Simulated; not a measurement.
# BGeO4LiNa2TeC2, r2SCAN: a self-consistent calculation at fixed positions

Program: an electronic-structure code (development build), plane waves with its own PAW datasets. The cell is a stack of two films. It was generated, and needn't be a real material.

## Input

Lengths are in Å, energies in eV and positions fractional. Keys for the starting density, mixing and convergence are left out.

```yaml
crystal:
  lattice:
    - [5.052701, 0.04582, 0.053761]
    - [1.95244, -4.182322, 0.063441]
    - [0.095293, -0.083659, 9.04011]
  atoms:
    - { symbol: B, position: [0.294459, 0.68395, 0.317982] }
    - { symbol: Ge, position: [0.028677, 0.328649, 0.092863] }
    - { symbol: O, position: [0.952394, 0.150614, 0.228597] }
    - { symbol: O, position: [0.697144, 0.728937, 0.048443] }
    - { symbol: O, position: [0.335884, 0.42576, 0.168292] }
    - { symbol: O, position: [0.632282, 0.740333, 0.312324] }
    - { symbol: Li, position: [0.615029, 0.522557, 0.194339] }
    - { symbol: Na, position: [0.545076, 0.021588, 0.815325] }
    - { symbol: Na, position: [0.310364, 0.732846, 0.558384] }
    - { symbol: Te, position: [0.93729, 0.316111, 0.715021] }
    - { symbol: C, position: [0.100956, 0.550152, 0.886226] }
    - { symbol: C, position: [0.773936, 0.132699, 0.461042] }
kpoints:
  mp_grid: { grid: [4, 4, 2], shift: [0.5, 0.0, 0.5] }
magnetization:
  spin_polarized: false
scf:
  occupations: { method: fermi_dirac }
  lower_state_search: "off"
hamiltonian:
  pseudopotentials: { kind: paw }
  xc: r2scan
basis:
  ecutwfc: 500
```

## Result

- Free energy: -17396.2597 eV per cell, -1449.6883 eV per atom (its zero depends on the PAW datasets)
- Energy extrapolated to zero smearing: -17396.2339 eV per cell
- Valence electrons: 86
- k-points at the start of the run: 16
- Spin: not polarised

Electrons near each atom are the smooth valence density's integral over a sphere (radii in Å: B 1.15, Ge 1.40, O 0.95, Li 1.40, Na 1.40, Te 1.40, C 1.06). The spheres may overlap, only waves up to 11 Å⁻¹ are summed, and the values aren't ionic charges.

| Atom | Electrons |
|---|---|
| B 1 | 2.29 |
| Ge 2 | 14.33 |
| O 3 | 5.81 |
| O 4 | 5.53 |
| O 5 | 5.64 |
| O 6 | 5.49 |
| Li 7 | 7.14 |
| Na 8 | 8.31 |
| Na 9 | 8.39 |
| Te 10 | 14.16 |
| C 11 | 3.23 |
| C 12 | 2.88 |

Long-wave Fourier components of the smooth valence density, as its integral over the cell times exp(-iG·r), in electrons:

| h k l | d, Å | Re | Im |
|---|---|---|---|
| 0 0 1 | 9.037 | 9.31 | -3.51 |
| 1 0 0 | 4.598 | 10.3 | 4.65 |
| 0 0 2 | 4.519 | -13.4 | -16.0 |
| 0 1 0 | 4.199 | -9.90 | -9.57 |
| 1 0 1 | 4.116 | 5.83 | 4.93 |
| 1 0 -1 | 4.080 | 6.88 | 1.31 |
| 1 1 0 | 4.046 | -6.64 | -20.6 |
| 0 1 1 | 3.837 | -2.32 | -2.88 |
| 0 1 -1 | 3.780 | -9.90 | -15.9 |
| 1 1 1 | 3.733 | -21.0 | -4.55 |
| 1 1 -1 | 3.654 | -19.2 | 3.42 |
| 1 0 2 | 3.241 | -8.41 | -20.5 |
| 1 0 -2 | 3.205 | 4.24 | 6.95 |
| 0 1 2 | 3.107 | -12.0 | 26.9 |

This state isn't known to be the ground state.
